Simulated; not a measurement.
# C2NOH7, PBE: a self-consistent calculation at fixed positions

Program: an electronic-structure code (development build), plane waves with its own PAW datasets. The system is an isolated atom, molecule or cluster in a periodic box.

## Input

Lengths are in Å, energies in eV and positions fractional. Keys for the starting density, mixing and convergence are left out.

```yaml
crystal:
  lattice:
    - [12.849928, 0.0, 0.0]
    - [0.0, 14.879802, 0.0]
    - [0.0, 0.0, 12.413382]
  atoms:
    - { symbol: C, position: [0.46265253, 0.412309165, 0.545423076] }
    - { symbol: "N", position: [0.473262652, 0.451718102, 0.436655261] }
    - { symbol: O, position: [0.451728596, 0.54206745, 0.443407435] }
    - { symbol: C, position: [0.5450772, 0.586018101, 0.475510846] }
    - { symbol: H, position: [0.528838534, 0.430377035, 0.591446718] }
    - { symbol: H, position: [0.394673641, 0.436531246, 0.581119872] }
    - { symbol: H, position: [0.459340062, 0.340833013, 0.538759724] }
    - { symbol: H, position: [0.546518236, 0.442265251, 0.408553282] }
    - { symbol: H, position: [0.605326359, 0.574230681, 0.41657917] }
    - { symbol: H, position: [0.568318905, 0.564518431, 0.552050725] }
    - { symbol: H, position: [0.529238363, 0.659166987, 0.478939723] }
kpoints:
  mp_grid: { grid: [1, 1, 1], shift: [0.0, 0.0, 0.0] }
magnetization:
  spin_polarized: false
scf:
  occupations: { method: fixed }
  lower_state_search: "off"
hamiltonian:
  pseudopotentials: { kind: paw }
  xc: pbe
basis:
  ecutwfc: 420
```

## Result

- Free energy: -1563.0062 eV per cell, -142.0915 eV per atom (its zero depends on the PAW datasets)
- Valence electrons: 26
- k-points at the start of the run: 1
- Spin: not polarised

Electrons near each atom are the smooth valence density's integral over a sphere (radii in Å: C 1.06, N 1.02, O 0.95, H 0.66). The spheres may overlap, only waves up to 11 Å⁻¹ are summed, and the values aren't ionic charges.

| Atom | Electrons |
|---|---|
| C 1 | 4.80 |
| N 2 | 5.59 |
| O 3 | 5.98 |
| C 4 | 4.82 |
| H 5 | 0.93 |
| H 6 | 0.94 |
| H 7 | 0.91 |
| H 8 | 0.99 |
| H 9 | 0.90 |
| H 10 | 0.95 |
| H 11 | 0.86 |

Long-wave Fourier components of the smooth valence density, as its integral over the cell times exp(-iG·r), in electrons:

| h k l | d, Å | Re | Im |
|---|---|---|---|
| 0 1 0 | 14.880 | -22.7 | -0.27 |
| 1 0 0 | 12.850 | -24.2 | -1.80 |
| 0 0 1 | 12.413 | -23.7 | -3.14 |
| 1 1 0 | 9.725 | 19.4 | 2.08 |
| 1 -1 0 | 9.725 | 22.7 | 1.39 |
| 0 1 1 | 9.532 | 22.0 | 3.14 |
| 0 1 -1 | 9.532 | 19.2 | -3.01 |
| 1 0 1 | 8.928 | 22.0 | 4.58 |
| 1 0 -1 | 8.928 | 22.1 | -1.35 |
| 1 1 1 | 7.656 | -18.8 | -4.77 |
| 1 1 -1 | 7.656 | -16.5 | 1.35 |
| 1 -1 1 | 7.656 | -19.2 | -4.16 |
| 1 -1 -1 | 7.656 | -22.0 | 1.34 |
| 0 2 0 | 7.440 | 14.5 | 0.38 |

This state isn't known to be the ground state.
